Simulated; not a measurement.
# MnGa6Gd2, a composed functional: a self-consistent calculation at fixed positions

Program: an electronic-structure code (development build), plane waves with its own PAW datasets. The cell is strained, with displaced atoms. It was generated, and needn't be a real material.

## Input

Lengths are in Å, energies in eV and positions fractional. Keys for the starting density, mixing and convergence are left out.

```yaml
crystal:
  lattice:
    - [-0.017722, 4.245766, 4.317492]
    - [4.406553, -0.064779, 4.364549]
    - [4.369365, 4.255634, -0.027591]
  atoms:
    - { symbol: Mn, position: [0.465457, 0.484765, 0.55173] }
    - { symbol: Ga, position: [0.824803, 0.246428, 0.201036] }
    - { symbol: Ga, position: [0.229061, 0.757412, 0.228285] }
    - { symbol: Ga, position: [0.199944, 0.747548, 0.779254] }
    - { symbol: Ga, position: [0.780363, 0.181181, 0.816828] }
    - { symbol: Ga, position: [0.217517, 0.247432, 0.767171] }
    - { symbol: Ga, position: [0.745781, 0.754213, 0.215542] }
    - { symbol: Gd, position: [0.27884, 0.250451, 0.21692] }
    - { symbol: Gd, position: [0.759296, 0.796485, 0.726663] }
kpoints:
  mp_grid: { grid: [4, 4, 4], shift: [0.0, 0.5, 0.0] }
magnetization:
  spin_polarized: false
scf:
  occupations: { method: fermi_dirac }
  lower_state_search: "off"
hamiltonian:
  pseudopotentials: { kind: paw }
  xc: { exchange: { slater: 0.85, rpw86: 0.15 }, correlation: vwn5 }
basis:
  ecutwfc: 420
```

## Result

- Free energy: -44576.0071 eV per cell, -4952.8897 eV per atom (its zero depends on the PAW datasets)
- Energy extrapolated to zero smearing: -44575.1534 eV per cell
- Valence electrons: 129
- k-points at the start of the run: 32
- Spin: not polarised

Electrons near each atom are the smooth valence density's integral over a sphere (radii in Å: Mn 1.40, Ga 1.40, Gd 1.40). The spheres may overlap, only waves up to 11 Å⁻¹ are summed, and the values aren't ionic charges.

| Atom | Electrons |
|---|---|
| Mn 1 | 15.09 |
| Ga 2 | 12.17 |
| Ga 3 | 12.10 |
| Ga 4 | 12.41 |
| Ga 5 | 12.27 |
| Ga 6 | 12.44 |
| Ga 7 | 12.20 |
| Gd 8 | 15.99 |
| Gd 9 | 16.02 |

Long-wave Fourier components of the smooth valence density, as its integral over the cell times exp(-iG·r), in electrons:

| h k l | d, Å | Re | Im |
|---|---|---|---|
| 0 1 0 | 5.074 | -3.12 | -0.87 |
| 0 0 1 | 5.017 | 3.65 | 4.03 |
| 1 0 0 | 5.000 | -0.41 | -3.15 |
| 1 1 1 | 4.973 | -16.3 | 0.37 |
| 0 1 1 | 4.396 | 7.44 | -3.24 |
| 1 1 0 | 4.354 | 5.66 | 11.1 |
| 1 0 1 | 4.282 | 8.65 | 3.65 |
| 1 2 1 | 3.100 | 12.3 | -3.45 |
| 1 0 -1 | 3.087 | 15.3 | 2.29 |
| 1 -1 0 | 3.087 | 16.4 | 9.56 |
| 0 1 -1 | 3.080 | 14.6 | -7.44 |
| 1 1 2 | 3.049 | 14.0 | 2.97 |
| 2 1 1 | 3.027 | 11.9 | -8.37 |
| 0 2 1 | 2.659 | -18.4 | 2.33 |

This state isn't known to be the ground state.
